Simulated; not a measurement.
# Ti2V4O8, a composed functional +U: a self-consistent calculation at fixed positions

Program: an electronic-structure code (development build), plane waves with its own PAW datasets. The cell is a known structure type with other elements put in, at an estimated volume. It was generated, and needn't be a real material.

## Input

Lengths are in Å, energies in eV and positions fractional. Keys for the starting density, mixing and convergence are left out.

```yaml
crystal:
  lattice:
    - [0.0, 3.96872683, 3.96872683]
    - [3.96872683, 0.0, 3.96872683]
    - [3.96872683, 3.96872683, 0.0]
  atoms:
    - { symbol: Ti, position: [0.125, 0.125, 0.125] }
    - { symbol: Ti, position: [0.875, 0.875, 0.875] }
    - { symbol: V, position: [0.5, 0.5, 0.5] }
    - { symbol: V, position: [0.0, 0.5, 0.5] }
    - { symbol: V, position: [0.5, 0.5, 0.0] }
    - { symbol: V, position: [0.5, 0.0, 0.5] }
    - { symbol: O, position: [0.2644, 0.2644, 0.2644] }
    - { symbol: O, position: [0.2932, 0.7356, 0.7356] }
    - { symbol: O, position: [0.2644, 0.2644, 0.7068] }
    - { symbol: O, position: [0.7356, 0.2932, 0.7356] }
    - { symbol: O, position: [0.7068, 0.2644, 0.2644] }
    - { symbol: O, position: [0.7356, 0.7356, 0.7356] }
    - { symbol: O, position: [0.2644, 0.7068, 0.2644] }
    - { symbol: O, position: [0.7356, 0.7356, 0.2932] }
kpoints:
  mp_grid: { grid: [4, 4, 4], shift: [0.0, 0.0, 0.0] }
magnetization:
  spin_polarized: false
scf:
  occupations: { method: gaussian, width: 0.1627 }
  lower_state_search: "off"
hamiltonian:
  pseudopotentials: { kind: paw }
  xc: { exchange: slater, correlation: vwn5 }
  hubbard:
    projectors: all-electron-ortho-atomic
    sites: [{ species: Ti, l: d, u: 7.27, j: 0.78 }]
basis:
  ecutwfc: 420
```

## Result

- Free energy: -20783.8480 eV per cell, -1484.5606 eV per atom (its zero depends on the PAW datasets)
- Energy extrapolated to zero smearing: -20783.7732 eV per cell
- Valence electrons: 124
- k-points at the start of the run: 8
- Spin: not polarised

Electrons near each atom are the smooth valence density's integral over a sphere (radii in Å: Ti 1.40, V 1.40, O 0.95). The spheres may overlap, only waves up to 11 Å⁻¹ are summed, and the values aren't ionic charges.

| Atom | Electrons |
|---|---|
| Ti 1 | 11.80 |
| Ti 2 | 11.80 |
| V 3 | 14.38 |
| V 4 | 14.38 |
| V 5 | 14.38 |
| V 6 | 14.38 |
| O 7 | 5.95 |
| O 8 | 5.95 |
| O 9 | 5.95 |
| O 10 | 5.95 |
| O 11 | 5.95 |
| O 12 | 5.95 |
| O 13 | 5.95 |
| O 14 | 5.95 |

Eigenvalues of the Hubbard occupation matrices (for one spin):

- Ti 1 3d: 0.12 0.12 0.33 0.33 0.33
- Ti 2 3d: 0.12 0.12 0.33 0.33 0.33

Long-wave Fourier components of the smooth valence density, as its integral over the cell times exp(-iG·r), in electrons:

| h k l | d, Å | Re | Im |
|---|---|---|---|
| 0 0 1 | 4.583 | -13.6 | 0.00 |
| 0 1 0 | 4.583 | -13.6 | 0.00 |
| 1 0 0 | 4.583 | -13.6 | 0.00 |
| 1 1 1 | 4.583 | 13.6 | 0.00 |
| 0 1 -1 | 2.806 | 14.8 | 0.00 |
| 1 0 -1 | 2.806 | 14.8 | 0.00 |
| 1 1 2 | 2.806 | -14.8 | 0.00 |
| 1 -1 0 | 2.806 | 14.8 | 0.00 |
| 1 2 1 | 2.806 | -14.8 | 0.00 |
| 2 1 1 | 2.806 | -14.8 | 0.00 |
| 0 1 2 | 2.393 | -21.0 | 0.00 |
| 0 2 1 | 2.393 | -21.0 | 0.00 |
| 1 0 2 | 2.393 | -21.0 | 0.00 |
| 1 1 -1 | 2.393 | 21.0 | 0.00 |

This state isn't known to be the ground state.
